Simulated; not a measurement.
# Te8Nb2, PBE: a self-consistent calculation at fixed positions

Program: an electronic-structure code (development build), plane waves with its own PAW datasets. The cell is disordered. It was generated, and needn't be a real material.

## Input

Lengths are in Å, energies in eV and positions fractional. Keys for the starting density, mixing and convergence are left out.

```yaml
crystal:
  lattice:
    - [6.584754, 1.083828, 0.834609]
    - [0.242303, 6.907685, -0.168656]
    - [0.109372, 0.335668, 6.731706]
  atoms:
    - { symbol: Te, position: [0.919159, 0.951042, 0.220659] }
    - { symbol: Te, position: [0.272434, 0.088582, 0.943539] }
    - { symbol: Te, position: [0.355338, 0.867811, 0.335668] }
    - { symbol: Te, position: [0.532636, 0.23279, 0.421212] }
    - { symbol: Te, position: [0.73901, 0.647197, 0.502263] }
    - { symbol: Te, position: [0.671584, 0.783325, 0.943097] }
    - { symbol: Te, position: [0.545761, 0.397771, 0.838986] }
    - { symbol: Te, position: [0.172884, 0.702698, 0.738397] }
    - { symbol: Nb, position: [0.167083, 0.495838, 0.205382] }
    - { symbol: Nb, position: [0.991149, 0.208495, 0.590909] }
kpoints:
  mp_grid: { grid: [3, 3, 3], shift: [0.0, 0.0, 0.5] }
magnetization:
  spin_polarized: false
scf:
  occupations: { method: gaussian, width: 0.0672 }
  lower_state_search: "off"
hamiltonian:
  pseudopotentials: { kind: paw }
  xc: pbe
basis:
  ecutwfc: 420
```

## Result

- Free energy: -64937.7158 eV per cell, -6493.7716 eV per atom (its zero depends on the PAW datasets)
- Energy extrapolated to zero smearing: -64937.7005 eV per cell
- Valence electrons: 154
- k-points at the start of the run: 14
- Spin: not polarised

Electrons near each atom are the smooth valence density's integral over a sphere (radii in Å: Te 1.40, Nb 1.40). The spheres may overlap, only waves up to 11 Å⁻¹ are summed, and the values aren't ionic charges.

| Atom | Electrons |
|---|---|
| Te 1 | 14.00 |
| Te 2 | 14.02 |
| Te 3 | 14.01 |
| Te 4 | 13.98 |
| Te 5 | 14.00 |
| Te 6 | 14.00 |
| Te 7 | 14.01 |
| Te 8 | 13.96 |
| Nb 9 | 10.86 |
| Nb 10 | 10.86 |

Long-wave Fourier components of the smooth valence density, as its integral over the cell times exp(-iG·r), in electrons:

| h k l | d, Å | Re | Im |
|---|---|---|---|
| 0 1 0 | 6.785 | 7.17 | 12.2 |
| 0 0 1 | 6.667 | -4.56 | -1.31 |
| 1 0 0 | 6.529 | -10.0 | -6.35 |
| 1 1 0 | 5.229 | 1.01 | 0.21 |
| 1 0 1 | 5.047 | -4.66 | -15.1 |
| 0 1 -1 | 4.761 | 4.14 | 21.8 |
| 0 1 1 | 4.749 | 9.58 | -11.5 |
| 1 1 1 | 4.365 | 0.93 | 11.2 |
| 1 0 -1 | 4.358 | -1.85 | -4.85 |
| 1 -1 0 | 4.312 | 13.1 | -14.6 |
| 1 1 -1 | 3.903 | -15.4 | -2.51 |
| 1 -1 1 | 3.794 | 25.2 | 8.49 |
| 1 -1 -1 | 3.469 | 5.32 | -0.33 |
| 0 2 0 | 3.393 | -15.0 | -0.22 |

This state isn't known to be the ground state.
